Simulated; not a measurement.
# O6NiMoSr2, r2SCAN: a self-consistent calculation at fixed positions

Program: an electronic-structure code (development build), plane waves with its own PAW datasets. The cell is strained, with displaced atoms. It was generated, and needn't be a real material.

## Input

Lengths are in Å, energies in eV and positions fractional. Keys for the starting density, mixing and convergence are left out.

```yaml
crystal:
  lattice:
    - [0.031378, 5.453221, 0.04786]
    - [5.659126, 0.031378, -0.036337]
    - [2.871101, 2.708252, -3.860197]
  atoms:
    - { symbol: O, position: [0.230019, 0.226623, 0.510889] }
    - { symbol: O, position: [0.754251, 0.760832, 0.486796] }
    - { symbol: Ni, position: [0.501012, 0.510224, 0.976004] }
    - { symbol: Mo, position: [0.00421, 0.989178, 0.985043] }
    - { symbol: Sr, position: [0.761813, 0.243967, 0.489902] }
    - { symbol: Sr, position: [0.215505, 0.750128, 0.512958] }
    - { symbol: O, position: [0.21547, 0.25667, 0.011787] }
    - { symbol: O, position: [0.282249, 0.786364, 0.009609] }
    - { symbol: O, position: [0.786075, 0.740057, 0.978662] }
    - { symbol: O, position: [0.716983, 0.182558, 0.059885] }
kpoints:
  mp_grid: { grid: [4, 4, 5], shift: [0.0, 0.5, 0.0] }
magnetization:
  spin_polarized: false
scf:
  occupations: { method: fermi_dirac, width: 0.0291 }
  lower_state_search: "off"
hamiltonian:
  pseudopotentials: { kind: paw }
  xc: r2scan
basis:
  ecutwfc: 500
```

## Result

- Free energy: -21342.1563 eV per cell, -2134.2156 eV per atom (its zero depends on the PAW datasets)
- Energy extrapolated to zero smearing: -21342.1481 eV per cell
- Valence electrons: 88
- k-points at the start of the run: 40
- Spin: not polarised

Electrons near each atom are the smooth valence density's integral over a sphere (radii in Å: O 0.95, Ni 1.38, Mo 1.40, Sr 1.40). The spheres may overlap, only waves up to 11 Å⁻¹ are summed, and the values aren't ionic charges.

| Atom | Electrons |
|---|---|
| O 1 | 5.80 |
| O 2 | 5.78 |
| Ni 3 | 18.01 |
| Mo 4 | 13.89 |
| Sr 5 | 8.05 |
| Sr 6 | 8.09 |
| O 7 | 5.73 |
| O 8 | 5.78 |
| O 9 | 5.79 |
| O 10 | 5.75 |

Long-wave Fourier components of the smooth valence density, as its integral over the cell times exp(-iG·r), in electrons:

| h k l | d, Å | Re | Im |
|---|---|---|---|
| 0 1 1 | 4.595 | -6.91 | -0.14 |
| 0 1 0 | 4.537 | -1.05 | 2.06 |
| 1 0 0 | 4.493 | -2.45 | 0.00 |
| 1 0 1 | 4.419 | -5.48 | -1.52 |
| 1 1 1 | 3.949 | 21.5 | 0.97 |
| 1 -1 0 | 3.904 | 22.2 | 0.28 |
| 0 0 1 | 3.865 | 21.9 | 1.25 |
| 0 2 1 | 2.829 | 20.9 | 2.66 |
| 1 -1 -1 | 2.777 | 18.7 | -3.45 |
| 1 1 0 | 2.767 | 18.6 | 0.06 |
| 1 1 2 | 2.757 | 18.4 | 0.96 |
| 2 0 1 | 2.726 | 19.8 | 5.60 |
| 1 -1 1 | 2.717 | 19.6 | 5.54 |
| 1 2 2 | 2.401 | -2.63 | -1.26 |

This state isn't known to be the ground state.
